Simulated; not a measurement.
# RbF3V, a composed functional: a self-consistent calculation at fixed positions

Program: an electronic-structure code (development build), plane waves with its own PAW datasets. The cell matches entry 4344528 of the Crystallography Open Database, at 1.047 times its volume per atom.

## Input

Lengths are in Å, energies in eV and positions fractional. Keys for the starting density, mixing and convergence are left out.

```yaml
crystal:
  lattice:
    - [4.247001, 0.0, 0.0]
    - [0.0, 4.247001, 0.0]
    - [0.0, 0.0, 4.247001]
  atoms:
    - { symbol: Rb, position: [0.0, 0.0, 0.0] }
    - { symbol: F, position: [0.5, 0.5, 0.0] }
    - { symbol: F, position: [0.0, 0.5, 0.5] }
    - { symbol: F, position: [0.5, 0.0, 0.5] }
    - { symbol: V, position: [0.5, 0.5, 0.5], spin: 2.0 }
kpoints:
  mp_grid: { grid: [4, 4, 4], shift: [0, 0, 0] }
magnetization:
  spin_polarized: true
scf:
  occupations: { method: fermi_dirac }
hamiltonian:
  pseudopotentials: { kind: paw }
  xc:
    exchange: pbe
    correlation: pbe
    exx: [{ coeff: 0.284, omega: 1.079 }, { coeff: 0.071 }]
basis:
  ecutwfc: 420
```

## Result

- Free energy: -8610.9439 eV per cell, -1722.1888 eV per atom (its zero depends on the PAW datasets)
- Energy extrapolated to zero smearing: -8610.9439 eV per cell
- Valence electrons: 43
- k-points at the start of the run: 10
- Spin: collinear
- Total spin moment of the cell: about 3.0 μB

Electrons near each atom are the smooth valence density's integral over a sphere (radii in Å: Rb 1.40, F 0.96, V 1.40). The spheres may overlap, only waves up to 11 Å⁻¹ are summed, and the values aren't ionic charges. The spin moments are the program's own, from other spheres that don't overlap.

| Atom | Electrons | Spin moment, μB |
|---|---|---|
| Rb 1 | 7.46 | 0.00 |
| F 2 | 6.75 | 0.03 |
| F 3 | 6.75 | 0.03 |
| F 4 | 6.75 | 0.03 |
| V 5 | 12.06 | 2.31 |

Long-wave Fourier components of the smooth valence density, as its integral over the cell times exp(-iG·r), in electrons:

| h k l | d, Å | Re | Im |
|---|---|---|---|
| 0 0 1 | 4.247 | -10.5 | 0.00 |
| 0 1 0 | 4.247 | -10.5 | 0.00 |
| 1 0 0 | 4.247 | -10.5 | 0.00 |
| 0 1 1 | 3.003 | 7.00 | 0.00 |
| 0 1 -1 | 3.003 | 7.00 | 0.00 |
| 1 0 1 | 3.003 | 7.00 | 0.00 |
| 1 0 -1 | 3.003 | 7.00 | 0.00 |
| 1 1 0 | 3.003 | 7.00 | 0.00 |
| 1 -1 0 | 3.003 | 7.00 | 0.00 |
| 1 1 1 | 2.452 | 10.4 | 0.00 |
| 1 1 -1 | 2.452 | 10.4 | 0.00 |
| 1 -1 1 | 2.452 | 10.4 | 0.00 |
| 1 -1 -1 | 2.452 | 10.4 | 0.00 |
| 0 0 2 | 2.123 | 21.2 | 0.00 |

This state isn't known to be the ground state.
